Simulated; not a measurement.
# SbH2, a composed functional: a self-consistent calculation at fixed positions

Program: an electronic-structure code (development build), plane waves with its own PAW datasets. The cell is a known structure type with other elements put in, at an estimated volume. It was generated, and needn't be a real material.

## Input

Lengths are in Å, energies in eV and positions fractional. Keys for the starting density, mixing and convergence are left out.

```yaml
crystal:
  lattice:
    - [0.0, 3.108921, 3.108921]
    - [3.108921, 0.0, 3.108921]
    - [3.108921, 3.108921, 0.0]
  atoms:
    - { symbol: Sb, position: [0.0, 0.0, 0.0] }
    - { symbol: H, position: [0.25, 0.25, 0.25] }
    - { symbol: H, position: [0.75, 0.75, 0.75] }
kpoints:
  mp_grid: { grid: [5, 5, 5], shift: [0.0, 0.0, 0.0] }
magnetization:
  spin_polarized: false
scf:
  occupations: { method: fermi_dirac }
  lower_state_search: "off"
hamiltonian:
  pseudopotentials: { kind: paw }
  xc: { exchange: r2scan, correlation: pbe }
basis:
  ecutwfc: 500
```

## Result

- Free energy: -6526.7566 eV per cell, -2175.5855 eV per atom (its zero depends on the PAW datasets)
- Energy extrapolated to zero smearing: -6526.7312 eV per cell
- Valence electrons: 17
- k-points at the start of the run: 10
- Spin: not polarised

Electrons near each atom are the smooth valence density's integral over a sphere (radii in Å: Sb 1.40, H 0.66). The spheres may overlap, only waves up to 11 Å⁻¹ are summed, and the values aren't ionic charges.

| Atom | Electrons |
|---|---|
| Sb 1 | 12.60 |
| H 2 | 0.50 |
| H 3 | 0.50 |

Long-wave Fourier components of the smooth valence density, as its integral over the cell times exp(-iG·r), in electrons:

| h k l | d, Å | Re | Im |
|---|---|---|---|
| 0 0 1 | 3.590 | 9.94 | 0.00 |
| 0 1 0 | 3.590 | 9.94 | 0.00 |
| 1 0 0 | 3.590 | 9.94 | 0.00 |
| 1 1 1 | 3.590 | 9.94 | 0.00 |
| 0 1 1 | 3.109 | 7.59 | 0.00 |
| 1 0 1 | 3.109 | 7.59 | 0.00 |
| 1 1 0 | 3.109 | 7.59 | 0.00 |
| 0 1 -1 | 2.198 | 7.45 | 0.00 |
| 1 0 -1 | 2.198 | 7.45 | 0.00 |
| 1 1 2 | 2.198 | 7.45 | 0.00 |
| 1 2 1 | 2.198 | 7.45 | 0.00 |
| 1 -1 0 | 2.198 | 7.45 | 0.00 |
| 2 1 1 | 2.198 | 7.45 | 0.00 |
| 0 1 2 | 1.875 | 5.46 | 0.00 |

This state isn't known to be the ground state.
